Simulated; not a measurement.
# V2As2, r2SCAN: a self-consistent calculation at fixed positions

Program: an electronic-structure code (development build), plane waves with its own PAW datasets. The cell is a known structure type with other elements put in, at an estimated volume. It was generated, and needn't be a real material.

## Input

Lengths are in Å, energies in eV and positions fractional. Keys for the starting density, mixing and convergence are left out.

```yaml
crystal:
  lattice:
    - [2.75993139, 2.75993139, 0.0]
    - [-2.75993139, 2.75993139, 0.0]
    - [0.0, 0.0, 5.51986278]
  atoms:
    - { symbol: V, position: [0.0, 0.0, 0.0], spin: 2.0 }
    - { symbol: V, position: [0.5, 0.5, 0.5], spin: 2.0 }
    - { symbol: As, position: [0.5, 0.0, 0.25] }
    - { symbol: As, position: [0.0, 0.5, 0.75] }
kpoints:
  mp_grid: { grid: [5, 5, 3], shift: [0.0, 0.0, 0.0] }
magnetization:
  spin_polarized: true
scf:
  occupations: { method: fermi_dirac, width: 0.0111 }
hamiltonian:
  pseudopotentials: { kind: paw }
  xc: r2scan
basis:
  ecutwfc: 500
```

## Result

- Free energy: -15563.6634 eV per cell, -3890.9159 eV per atom (its zero depends on the PAW datasets)
- Energy extrapolated to zero smearing: -15563.6634 eV per cell
- Valence electrons: 56
- k-points at the start of the run: 12
- Spin: collinear
- Total spin moment of the cell: about 4.0 μB

Electrons near each atom are the smooth valence density's integral over a sphere (radii in Å: V 1.40, As 1.40). The spheres may overlap, only waves up to 11 Å⁻¹ are summed, and the values aren't ionic charges. The spin moments are the program's own, from other spheres that don't overlap.

| Atom | Electrons | Spin moment, μB |
|---|---|---|
| V 1 | 12.25 | 1.84 |
| V 2 | 12.25 | 1.84 |
| As 3 | 14.53 | -0.15 |
| As 4 | 14.53 | -0.15 |

Long-wave Fourier components of the smooth valence density, as its integral over the cell times exp(-iG·r), in electrons:

| h k l | d, Å | Re | Im |
|---|---|---|---|
| 0 1 1 | 3.187 | 17.3 | -21.1 |
| 0 1 -1 | 3.187 | 17.3 | 21.1 |
| 1 0 1 | 3.187 | 17.3 | 21.1 |
| 1 0 -1 | 3.187 | 17.3 | -21.1 |
| 0 0 2 | 2.760 | -3.35 | 0.00 |
| 1 1 0 | 2.760 | -3.36 | 0.00 |
| 1 -1 0 | 2.760 | -3.36 | 0.00 |
| 0 2 0 | 1.952 | 25.1 | 0.00 |
| 1 1 2 | 1.952 | 25.1 | 0.00 |
| 1 1 -2 | 1.952 | 25.1 | 0.00 |
| 1 -1 2 | 1.952 | 25.1 | 0.00 |
| 1 -1 -2 | 1.952 | 25.1 | 0.00 |
| 2 0 0 | 1.952 | 25.1 | 0.00 |
| 0 1 3 | 1.664 | 8.99 | 11.4 |

This state isn't known to be the ground state.
